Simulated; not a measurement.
# H2Bi, a composed functional: a self-consistent calculation at fixed positions

Program: an electronic-structure code (development build), plane waves with its own PAW datasets. The cell is a known structure type with other elements put in, then strained and with its atoms displaced. It was generated, and needn't be a real material.

## Input

Lengths are in Å, energies in eV and positions fractional. Keys for the starting density, mixing and convergence are left out.

```yaml
crystal:
  lattice:
    - [-1.885849, 1.877853, 2.318783]
    - [1.933857, -1.906108, 2.379604]
    - [1.826064, 1.846323, -2.341317]
  atoms:
    - { symbol: H, position: [0.752756, 0.271875, 0.507722] }
    - { symbol: H, position: [0.278777, 0.771299, 0.514298] }
    - { symbol: Bi, position: [0.016697, 0.013426, 0.01258] }
kpoints:
  mp_grid: { grid: [6, 6, 7], shift: [0.5, 0.5, 0.5] }
magnetization:
  spin_polarized: false
scf:
  occupations: { method: gaussian, width: 0.036 }
  lower_state_search: "off"
hamiltonian:
  pseudopotentials: { kind: paw }
  xc: { exchange: { slater: 0.35, rpw86: 0.65 }, correlation: vwn5 }
basis:
  ecutwfc: 420
```

## Result

- Free energy: -12438.0455 eV per cell, -4146.0152 eV per atom (its zero depends on the PAW datasets)
- Energy extrapolated to zero smearing: -12438.0454 eV per cell
- Valence electrons: 17
- k-points at the start of the run: 126
- Spin: not polarised

Electrons near each atom are the smooth valence density's integral over a sphere (radii in Å: H 0.66, Bi 1.40). The spheres may overlap, only waves up to 11 Å⁻¹ are summed, and the values aren't ionic charges.

| Atom | Electrons |
|---|---|
| H 1 | 0.68 |
| H 2 | 0.68 |
| Bi 3 | 12.90 |

Long-wave Fourier components of the smooth valence density, as its integral over the cell times exp(-iG·r), in electrons:

| h k l | d, Å | Re | Im |
|---|---|---|---|
| 0 1 0 | 2.964 | 7.78 | -0.66 |
| 0 1 -1 | 2.934 | 7.75 | -0.04 |
| 1 0 -1 | 2.906 | 7.73 | -0.20 |
| 1 0 0 | 2.901 | 7.48 | -0.79 |
| 1 -1 0 | 2.688 | 5.62 | -0.19 |
| 0 0 1 | 2.604 | 5.35 | -0.44 |
| 1 1 -1 | 2.349 | 4.56 | -0.44 |
| 1 -1 -1 | 1.879 | 4.71 | 0.32 |
| 1 -1 1 | 1.861 | 4.61 | -0.40 |
| 0 2 -1 | 1.789 | 4.23 | -0.48 |
| 1 1 0 | 1.749 | 3.98 | -0.80 |
| 2 0 -1 | 1.749 | 4.01 | -0.53 |
| 1 1 -2 | 1.739 | 4.00 | -0.18 |
| 1 -2 0 | 1.610 | 2.73 | 0.18 |

This state isn't known to be the ground state.
